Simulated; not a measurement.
# Rb2Gd2S4, PBE with on-site exact exchange: a self-consistent calculation at fixed positions

Program: an electronic-structure code (development build), plane waves with its own PAW datasets. The cell is strained, with displaced atoms. It was generated, and needn't be a real material.

## Input

Lengths are in Å, energies in eV and positions fractional. Keys for the starting density, mixing and convergence are left out.

```yaml
crystal:
  lattice:
    - [6.267624, 3.825634, 0.073754]
    - [-1.999711, 3.670622, -0.047621]
    - [-1.931525, 1.160583, 7.676167]
  atoms:
    - { symbol: Rb, position: [0.982571, 0.997957, 0.971115], spin: 0.0 }
    - { symbol: Rb, position: [0.478198, 0.576077, 0.007053], spin: 0.0 }
    - { symbol: Gd, position: [0.254956, 0.279094, 0.504273], spin: 7.0 }
    - { symbol: Gd, position: [0.750367, 0.77542, 0.50105], spin: -7.0 }
    - { symbol: S, position: [0.10339, 0.639483, 0.673663], spin: 0.0 }
    - { symbol: S, position: [0.653459, 0.204795, 0.699295], spin: 0.0 }
    - { symbol: S, position: [0.393783, 0.907911, 0.271505], spin: 0.0 }
    - { symbol: S, position: [0.913628, 0.351406, 0.259903], spin: 0.0 }
kpoints:
  mp_grid: { grid: [3, 5, 3], shift: [0.0, 0.5, 0.0] }
magnetization:
  spin_polarized: true
scf:
  occupations: { method: fermi_dirac }
hamiltonian:
  pseudopotentials: { kind: paw }
  xc: pbe
  hubbard:
    projectors: all-electron-ortho-atomic
    sites: [{ species: Gd, l: f, exx: { coeff: 0.13 } }]
basis:
  ecutwfc: 420
```

## Result

- Free energy: -28807.1719 eV per cell, -3600.8965 eV per atom (its zero depends on the PAW datasets)
- Energy extrapolated to zero smearing: -28807.1717 eV per cell
- Valence electrons: 78
- k-points at the start of the run: 23
- Spin: collinear
- Total spin moment of the cell: about 0.0 μB

Electrons near each atom are the smooth valence density's integral over a sphere (radii in Å: Rb 1.40, Gd 1.40, S 1.32). The spheres may overlap, only waves up to 11 Å⁻¹ are summed, and the values aren't ionic charges. The spin moments are the program's own, from other spheres that don't overlap.

| Atom | Electrons | Spin moment, μB |
|---|---|---|
| Rb 1 | 7.50 | 0.00 |
| Rb 2 | 7.49 | 0.00 |
| Gd 3 | 15.56 | 6.91 |
| Gd 4 | 15.55 | -6.95 |
| S 5 | 5.42 | -0.01 |
| S 6 | 5.36 | 0.01 |
| S 7 | 5.30 | -0.01 |
| S 8 | 5.25 | 0.01 |

Long-wave Fourier components of the smooth valence density, as its integral over the cell times exp(-iG·r), in electrons:

| h k l | d, Å | Re | Im |
|---|---|---|---|
| 0 0 1 | 7.710 | -22.1 | 0.60 |
| 1 0 0 | 7.266 | 1.22 | 0.46 |
| 1 0 -1 | 5.688 | 1.27 | -1.81 |
| 1 0 1 | 4.961 | -1.78 | 1.97 |
| 0 1 0 | 4.053 | -0.16 | 0.92 |
| 0 1 1 | 4.005 | 1.60 | 1.31 |
| 0 0 2 | 3.855 | 22.5 | -3.26 |
| 1 1 0 | 3.667 | -12.8 | 2.79 |
| 2 0 0 | 3.633 | -11.5 | 3.11 |
| 1 0 -2 | 3.615 | -0.56 | -1.76 |
| 1 1 1 | 3.520 | 19.6 | -3.56 |
| 1 -1 -1 | 3.496 | -13.4 | -1.18 |
| 2 0 -1 | 3.474 | 20.5 | 5.90 |
| 1 -1 0 | 3.425 | 18.8 | 6.02 |

This state isn't known to be the ground state.
